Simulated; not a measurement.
# Cl2Cu2Sm2Se2, PBE: a self-consistent calculation at fixed positions

Program: an electronic-structure code (development build), plane waves with its own PAW datasets. The cell is a known structure type with other elements put in, then strained and with its atoms displaced. It was generated, and needn't be a real material.

## Input

Lengths are in Å, energies in eV and positions fractional. Keys for the starting density, mixing and convergence are left out.

```yaml
crystal:
  lattice:
    - [4.200337, 0.02796, -0.047684]
    - [0.02796, 4.267125, 0.047607]
    - [-0.103557, 0.103392, 9.948706]
  atoms:
    - { symbol: Cl, position: [0.760864, 0.255044, 0.006548] }
    - { symbol: Cl, position: [0.166379, 0.70843, 0.9924] }
    - { symbol: Cu, position: [0.726435, 0.230535, 0.49267] }
    - { symbol: Cu, position: [0.178576, 0.750888, 0.481403] }
    - { symbol: Sm, position: [0.203655, 0.244224, 0.197479] }
    - { symbol: Sm, position: [0.783281, 0.715339, 0.825815] }
    - { symbol: Se, position: [0.288715, 0.200318, 0.692703] }
    - { symbol: Se, position: [0.780969, 0.685769, 0.336917] }
kpoints:
  mp_grid: { grid: [4, 4, 2], shift: [0.5, 0.5, 0.5] }
magnetization:
  spin_polarized: false
scf:
  occupations: { method: fermi_dirac }
  lower_state_search: "off"
hamiltonian:
  pseudopotentials: { kind: paw }
  xc: pbe
basis:
  ecutwfc: 420
```

## Result

- Free energy: -42834.9008 eV per cell, -5354.3626 eV per atom (its zero depends on the PAW datasets)
- Energy extrapolated to zero smearing: -42834.0786 eV per cell
- Valence electrons: 116
- k-points at the start of the run: 16
- Spin: not polarised

Electrons near each atom are the smooth valence density's integral over a sphere (radii in Å: Cl 1.28, Cu 1.40, Sm 1.40, Se 1.40). The spheres may overlap, only waves up to 11 Å⁻¹ are summed, and the values aren't ionic charges.

| Atom | Electrons |
|---|---|
| Cl 1 | 6.39 |
| Cl 2 | 6.50 |
| Cu 3 | 18.23 |
| Cu 4 | 18.40 |
| Sm 5 | 13.73 |
| Sm 6 | 13.88 |
| Se 7 | 14.94 |
| Se 8 | 15.16 |

Long-wave Fourier components of the smooth valence density, as its integral over the cell times exp(-iG·r), in electrons:

| h k l | d, Å | Re | Im |
|---|---|---|---|
| 0 0 1 | 9.945 | -25.4 | -2.52 |
| 0 0 2 | 4.973 | 11.0 | 11.2 |
| 0 1 0 | 4.266 | -2.51 | -0.81 |
| 1 0 0 | 4.199 | 12.5 | 2.43 |
| 0 1 1 | 3.952 | -0.91 | 4.72 |
| 1 0 -1 | 3.899 | -2.41 | 5.04 |
| 0 1 -1 | 3.890 | -5.50 | -5.87 |
| 1 0 1 | 3.838 | 2.33 | -7.92 |
| 0 0 3 | 3.315 | -17.0 | -9.60 |
| 0 1 2 | 3.273 | -31.6 | -2.99 |
| 1 0 -2 | 3.244 | 32.0 | 1.93 |
| 0 1 -2 | 3.204 | 33.4 | 13.0 |
| 1 0 2 | 3.174 | -23.2 | 12.2 |
| 1 1 0 | 3.013 | -5.41 | 6.44 |

This state isn't known to be the ground state.
